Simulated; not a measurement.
# Ba2Sb2Li2, r2SCAN: a self-consistent calculation at fixed positions

Program: an electronic-structure code (development build), plane waves with its own PAW datasets. The cell is strained, with displaced atoms. It was generated, and needn't be a real material.

## Input

Lengths are in Å, energies in eV and positions fractional. Keys for the starting density, mixing and convergence are left out.

```yaml
crystal:
  lattice:
    - [4.887039, 0.00445, -0.004028]
    - [-2.439666, 4.254944, -0.010126]
    - [-0.007413, -0.025796, 9.036391]
  atoms:
    - { symbol: Ba, position: [0.957013, 0.967419, 0.027014] }
    - { symbol: Ba, position: [0.986415, 0.990297, 0.519457] }
    - { symbol: Sb, position: [0.588782, 0.328199, 0.263387] }
    - { symbol: Sb, position: [0.37069, 0.663966, 0.728814] }
    - { symbol: Li, position: [0.30662, 0.607671, 0.268798] }
    - { symbol: Li, position: [0.640794, 0.278408, 0.748554] }
kpoints:
  mp_grid: { grid: [4, 4, 2], shift: [0.5, 0.0, 0.0] }
magnetization:
  spin_polarized: false
scf:
  occupations: { method: fermi_dirac }
  lower_state_search: "off"
hamiltonian:
  pseudopotentials: { kind: paw }
  xc: r2scan
basis:
  ecutwfc: 500
```

## Result

- Free energy: -25343.5600 eV per cell, -4223.9267 eV per atom (its zero depends on the PAW datasets)
- Energy extrapolated to zero smearing: -25343.5598 eV per cell
- Valence electrons: 56
- k-points at the start of the run: 16
- Spin: not polarised

Electrons near each atom are the smooth valence density's integral over a sphere (radii in Å: Ba 1.40, Sb 1.40, Li 1.40). The spheres may overlap, only waves up to 11 Å⁻¹ are summed, and the values aren't ionic charges.

| Atom | Electrons |
|---|---|
| Ba 1 | 7.34 |
| Ba 2 | 7.38 |
| Sb 3 | 13.27 |
| Sb 4 | 13.25 |
| Li 5 | 2.77 |
| Li 6 | 2.66 |

Long-wave Fourier components of the smooth valence density, as the integral over the cell of the density times exp(-iG·r), in electrons:

| h k l | d, Å | Re | Im |
|---|---|---|---|
| 0 0 1 | 9.036 | -3.51 | -0.45 |
| 0 0 2 | 4.518 | -16.3 | -4.03 |
| 0 1 0 | 4.257 | -2.43 | 0.41 |
| 1 0 0 | 4.242 | -8.90 | -0.66 |
| 1 -1 0 | 4.235 | 5.14 | 0.50 |
| 0 1 -1 | 3.860 | 16.4 | -0.50 |
| 1 0 -1 | 3.846 | -8.43 | 0.69 |
| 0 1 1 | 3.843 | -14.0 | 0.72 |
| 1 -1 1 | 3.837 | -17.0 | -3.61 |
| 1 0 1 | 3.833 | 11.7 | 2.64 |
| 1 -1 -1 | 3.833 | 17.9 | 2.61 |
| 0 1 -2 | 3.107 | 14.1 | 3.87 |
| 1 0 -2 | 3.099 | 24.0 | 4.85 |
| 1 -1 2 | 3.092 | 15.1 | -1.12 |

This state isn't known to be the ground state.
